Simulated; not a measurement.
# Mn2Cl6Cs2, PBE +U: a self-consistent calculation at fixed positions

Program: an electronic-structure code (development build), plane waves with its own PAW datasets. The cell is a known structure type with other elements put in, at an estimated volume. It was generated, and needn't be a real material.

## Input

Lengths are in Å, energies in eV and positions fractional. Keys for the starting density, mixing and convergence are left out.

```yaml
crystal:
  lattice:
    - [5.4321187, 5.4321187, 0.0]
    - [0.0, 5.4321187, 5.4321187]
    - [5.4321187, 0.0, 5.4321187]
  symmetry: { detect: false, time_reversal: true }
  atoms:
    - { symbol: Mn, position: [0.25, 0.25, 0.25], spin: 4.5 }
    - { symbol: Mn, position: [0.75, 0.75, 0.75], spin: 4.5 }
    - { symbol: Cl, position: [0.0, 0.5, 0.0] }
    - { symbol: Cl, position: [0.5, 0.0, 0.5] }
    - { symbol: Cl, position: [0.0, 0.0, 0.5] }
    - { symbol: Cl, position: [0.5, 0.5, 0.0] }
    - { symbol: Cl, position: [0.0, 0.5, 0.5] }
    - { symbol: Cl, position: [0.5, 0.0, 0.0] }
    - { symbol: Cs, position: [0.0, 0.0, 0.0] }
    - { symbol: Cs, position: [0.5, 0.5, 0.5] }
kpoints:
  mp_grid: { grid: [3, 3, 3], shift: [0.0, 0.0, 0.0] }
magnetization:
  spin_polarized: true
scf:
  occupations: { method: fermi_dirac }
  lower_state_search: standard
hamiltonian:
  pseudopotentials: { kind: paw }
  xc: pbe
  hubbard:
    projectors: all-electron-ortho-atomic
    sites:
      - { species: Mn, l: d, u_eff: 3.96 }
      - { species: Cl, l: p, u_eff: 0.0 }
    v: [{ species: [Mn, Cl], l: [d, p], v: 1.02, r_cut: 3.259 }]
basis:
  ecutwfc: 420
```

## Result

- Free energy: -25629.7830 eV per cell, -2562.9783 eV per atom (its zero depends on the PAW datasets)
- Energy extrapolated to zero smearing: -25629.7830 eV per cell
- Valence electrons: 90
- k-points at the start of the run: 14
- Spin: collinear
- Total spin moment of the cell: about 0.0 μB

Electrons near each atom are the smooth valence density's integral over a sphere (radii in Å: Mn 1.40, Cl 1.28, Cs 1.40). The spheres may overlap, only waves up to 11 Å⁻¹ are summed, and the values aren't ionic charges. The spin moments are the program's own, from other spheres that don't overlap.

| Atom | Electrons | Spin moment, μB |
|---|---|---|
| Mn 1 | 13.52 | 4.57 |
| Mn 2 | 13.52 | -4.57 |
| Cl 3 | 6.19 | 0.00 |
| Cl 4 | 6.19 | 0.00 |
| Cl 5 | 6.19 | 0.00 |
| Cl 6 | 6.19 | 0.00 |
| Cl 7 | 6.19 | 0.00 |
| Cl 8 | 6.19 | 0.00 |
| Cs 9 | 6.68 | 0.00 |
| Cs 10 | 6.68 | 0.00 |

Long-wave Fourier components of the smooth valence density, as the integral over the cell of the density times exp(-iG·r), in electrons:

| h k l | d, Å | Re | Im |
|---|---|---|---|
| 1 0 1 | 5.432 | -25.0 | 0.00 |
| 1 1 0 | 5.432 | -25.0 | 0.00 |
| 0 1 1 | 5.432 | -25.0 | 0.00 |
| 0 1 -1 | 3.841 | 22.4 | 0.00 |
| 2 1 1 | 3.841 | 22.4 | 0.00 |
| 1 2 1 | 3.841 | 22.4 | 0.00 |
| 1 -1 0 | 3.841 | 22.4 | 0.00 |
| 1 0 -1 | 3.841 | 22.4 | 0.00 |
| 1 1 2 | 3.841 | 22.4 | 0.00 |
| 0 2 0 | 3.136 | 8.08 | 0.00 |
| 2 2 2 | 3.136 | 8.08 | 0.00 |
| 0 0 2 | 3.136 | 8.08 | 0.00 |
| 2 0 0 | 3.136 | 8.08 | 0.00 |
| 2 0 2 | 2.716 | 42.1 | 0.00 |

This state isn't known to be the ground state.
